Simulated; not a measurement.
# Se2O8Ca4, a composed functional: a self-consistent calculation at fixed positions

Program: an electronic-structure code (development build), plane waves with its own PAW datasets. The cell is a known structure type with other elements put in, at an estimated volume. It was generated, and needn't be a real material.

## Input

Lengths are in Å, energies in eV and positions fractional. Keys for the starting density, mixing and convergence are left out.

```yaml
crystal:
  lattice:
    - [-3.142406, 0.0, 5.236314]
    - [3.142406, 0.0, 5.236314]
    - [3.142406, 6.486784, 0.0]
  atoms:
    - { symbol: Se, position: [0.125, 0.125, 0.25] }
    - { symbol: Se, position: [0.875, 0.875, 0.75] }
    - { symbol: O, position: [0.3036, 0.1386, 0.1018] }
    - { symbol: O, position: [0.1386, 0.3036, 0.3982] }
    - { symbol: O, position: [0.2596, 0.7982, 0.3982] }
    - { symbol: O, position: [0.7982, 0.2596, 0.1018] }
    - { symbol: O, position: [0.6964, 0.8614, 0.8982] }
    - { symbol: O, position: [0.8614, 0.6964, 0.6018] }
    - { symbol: O, position: [0.7404, 0.2018, 0.6018] }
    - { symbol: O, position: [0.2018, 0.7404, 0.8982] }
    - { symbol: Ca, position: [0.441, 0.441, 0.25] }
    - { symbol: Ca, position: [0.809, 0.809, 0.25] }
    - { symbol: Ca, position: [0.559, 0.559, 0.75] }
    - { symbol: Ca, position: [0.191, 0.191, 0.75] }
kpoints:
  mp_grid: { grid: [4, 4, 3], shift: [0.5, 0.5, 0.5] }
magnetization:
  spin_polarized: false
scf:
  occupations: { method: fermi_dirac }
  lower_state_search: "off"
hamiltonian:
  pseudopotentials: { kind: paw }
  xc: { exchange: rpw86, correlation: lyp }
basis:
  ecutwfc: 420
```

## Result

- Free energy: -22944.9151 eV per cell, -1638.9225 eV per atom (its zero depends on the PAW datasets)
- Energy extrapolated to zero smearing: -22944.8799 eV per cell
- Valence electrons: 120
- k-points at the start of the run: 16
- Spin: not polarised

Electrons near each atom are the smooth valence density's integral over a sphere (radii in Å: Se 1.40, O 0.95, Ca 1.40). The spheres may overlap, only waves up to 11 Å⁻¹ are summed, and the values aren't ionic charges.

| Atom | Electrons |
|---|---|
| Se 1 | 17.63 |
| Se 2 | 17.63 |
| O 3 | 5.81 |
| O 4 | 5.81 |
| O 5 | 5.81 |
| O 6 | 5.81 |
| O 7 | 5.81 |
| O 8 | 5.81 |
| O 9 | 5.81 |
| O 10 | 5.81 |
| Ca 11 | 8.46 |
| Ca 12 | 8.46 |
| Ca 13 | 8.46 |
| Ca 14 | 8.46 |

Long-wave Fourier components of the smooth valence density, as its integral over the cell times exp(-iG·r), in electrons:

| h k l | d, Å | Re | Im |
|---|---|---|---|
| 0 1 0 | 4.977 | 16.1 | 0.00 |
| 0 1 1 | 4.977 | -16.1 | 0.00 |
| 1 0 0 | 4.977 | 16.1 | 0.00 |
| 1 0 -1 | 4.977 | 16.1 | 0.00 |
| 1 1 -1 | 4.074 | 14.9 | 0.00 |
| 1 1 1 | 4.074 | -14.9 | 0.00 |
| 0 1 2 | 3.373 | -24.2 | 0.00 |
| 0 1 -1 | 3.373 | 24.2 | 0.00 |
| 1 0 1 | 3.373 | -24.2 | 0.00 |
| 1 0 -2 | 3.373 | -24.2 | 0.00 |
| 0 0 2 | 3.243 | -34.8 | 0.00 |
| 1 2 0 | 2.971 | -36.2 | 0.00 |
| 1 2 1 | 2.971 | -36.2 | 0.00 |
| 2 1 0 | 2.971 | -36.2 | 0.00 |

This state isn't known to be the ground state.
